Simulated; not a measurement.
# Ba2Zn2P2F2, PBE with spin-orbit coupling: a self-consistent calculation at fixed positions

Program: an electronic-structure code (development build), plane waves with its own PAW datasets. The cell is strained, with displaced atoms. It was generated, and needn't be a real material.

## Input

Lengths are in Å, energies in eV and positions fractional. Keys for the starting density, mixing and convergence are left out.

```yaml
crystal:
  lattice:
    - [4.231145, -0.042529, -0.024959]
    - [-0.042529, 4.207588, 0.018723]
    - [-0.056793, 0.042603, 9.43651]
  atoms:
    - { symbol: Ba, position: [0.241188, 0.268921, 0.332885] }
    - { symbol: Ba, position: [0.729643, 0.752556, 0.674202] }
    - { symbol: Zn, position: [0.239927, 0.754928, 0.008339] }
    - { symbol: Zn, position: [0.748369, 0.257827, 0.000534] }
    - { symbol: P, position: [0.742284, 0.758417, 0.14699] }
    - { symbol: P, position: [0.257606, 0.243974, 0.848531] }
    - { symbol: F, position: [0.247284, 0.774027, 0.504608] }
    - { symbol: F, position: [0.749271, 0.240641, 0.500443] }
kpoints:
  mp_grid: { grid: [4, 4, 2], shift: [0.0, 0.0, 0.0] }
magnetization:
  noncollinear: true
  spin_orbit: true
scf:
  occupations: { method: gaussian, width: 0.0718 }
hamiltonian:
  pseudopotentials: { kind: paw_fr }
  xc: pbe
basis:
  ecutwfc: 420
```

## Result

- Free energy: -21684.4285 eV per cell, -2710.5536 eV per atom (its zero depends on the PAW datasets)
- Energy extrapolated to zero smearing: -21684.4285 eV per cell
- Valence electrons: 68
- k-points at the start of the run: 20
- Spin: spinor wavefunctions, with every site's spin moment under 0.01 μB

Electrons near each atom are the smooth valence density's integral over a sphere (radii in Å: Ba 1.40, Zn 1.40, P 1.39, F 0.96). The spheres may overlap, only waves up to 11 Å⁻¹ are summed, and the values aren't ionic charges.

| Atom | Electrons |
|---|---|
| Ba 1 | 7.36 |
| Ba 2 | 7.37 |
| Zn 3 | 11.27 |
| Zn 4 | 11.27 |
| P 5 | 4.58 |
| P 6 | 4.52 |
| F 7 | 6.70 |
| F 8 | 6.70 |

Long-wave Fourier components of the smooth valence density, as its integral over the cell times exp(-iG·r), in electrons:

| h k l | d, Å | Re | Im |
|---|---|---|---|
| 0 0 1 | 9.436 | 6.22 | -0.14 |
| 0 0 2 | 4.718 | 24.3 | -1.29 |
| 1 0 0 | 4.230 | -0.10 | -0.01 |
| 0 1 0 | 4.207 | 0.86 | -0.01 |
| 1 0 -1 | 3.877 | 4.88 | 1.14 |
| 0 1 1 | 3.855 | -4.92 | 0.86 |
| 1 0 1 | 3.843 | -4.02 | -0.55 |
| 0 1 -1 | 3.830 | 2.78 | -0.28 |
| 1 0 -2 | 3.168 | -8.31 | -0.60 |
| 0 1 2 | 3.154 | 12.5 | -0.84 |
| 0 0 3 | 3.145 | 9.45 | -1.55 |
| 1 0 2 | 3.131 | 9.60 | 0.41 |
| 0 1 -2 | 3.126 | -9.92 | 0.23 |
| 1 -1 0 | 3.013 | -17.3 | -0.81 |

This state isn't known to be the ground state.
